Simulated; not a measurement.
# Li3BrF, PBE0: a self-consistent calculation at fixed positions

Program: an electronic-structure code (development build), plane waves with its own PAW datasets. The cell is a known structure type with other elements put in, at an estimated volume. It was generated, and needn't be a real material.

## Input

Lengths are in Å, energies in eV and positions fractional. Keys for the starting density, mixing and convergence are left out.

```yaml
crystal:
  lattice:
    - [4.083475, 0.0, 0.0]
    - [0.0, 4.083475, 0.0]
    - [0.0, 0.0, 4.083475]
  atoms:
    - { symbol: Li, position: [0.5, 0.0, 0.0] }
    - { symbol: Li, position: [0.0, 0.5, 0.0] }
    - { symbol: Li, position: [0.0, 0.0, 0.5] }
    - { symbol: Br, position: [0.5, 0.5, 0.5] }
    - { symbol: F, position: [0.0, 0.0, 0.0] }
kpoints:
  mp_grid: { grid: [3, 3, 3], shift: [0, 0, 0] }
magnetization:
  spin_polarized: false
scf:
  occupations: { method: methfessel_paxton, width: 0.0109 }
hamiltonian:
  pseudopotentials: { kind: paw }
  xc: pbe0
basis:
  ecutwfc: 420
```

## Result

The hybrid ran on the mesh above. Its free energy and density were then corrected to a 5×5×5 mesh, by adding the change that a PBE run showed between the two meshes.

- Free energy: -4211.6086 eV per cell, -842.3217 eV per atom (its zero depends on the PAW datasets)
- Valence electrons: 23
- k-points at the start of the run: 4
- Spin: not polarised

Electrons near each atom are the smooth valence density's integral over a sphere (radii in Å: Li 1.40, Br 1.40, F 0.96). The spheres may overlap, only waves up to 11 Å⁻¹ are summed, and the values aren't ionic charges.

| Atom | Electrons |
|---|---|
| Li 1 | 2.88 |
| Li 2 | 2.88 |
| Li 3 | 2.88 |
| Br 4 | 6.12 |
| F 5 | 6.76 |

Long-wave Fourier components of the smooth valence density, as its integral over the cell times exp(-iG·r), in electrons:

| h k l | d, Å | Re | Im |
|---|---|---|---|
| 0 0 1 | 4.083 | 3.96 | 0.00 |
| 0 1 0 | 4.083 | 3.96 | 0.00 |
| 1 0 0 | 4.083 | 3.96 | 0.00 |
| 0 1 1 | 2.888 | 6.22 | 0.00 |
| 0 1 -1 | 2.888 | 6.22 | 0.00 |
| 1 0 1 | 2.888 | 6.22 | 0.00 |
| 1 0 -1 | 2.888 | 6.22 | 0.00 |
| 1 1 0 | 2.888 | 6.22 | 0.00 |
| 1 -1 0 | 2.888 | 6.22 | 0.00 |
| 1 1 1 | 2.358 | -1.67 | 0.00 |
| 1 1 -1 | 2.358 | -1.67 | 0.00 |
| 1 -1 1 | 2.358 | -1.67 | 0.00 |
| 1 -1 -1 | 2.358 | -1.67 | 0.00 |
| 0 0 2 | 2.042 | 9.50 | 0.00 |

This state isn't known to be the ground state.
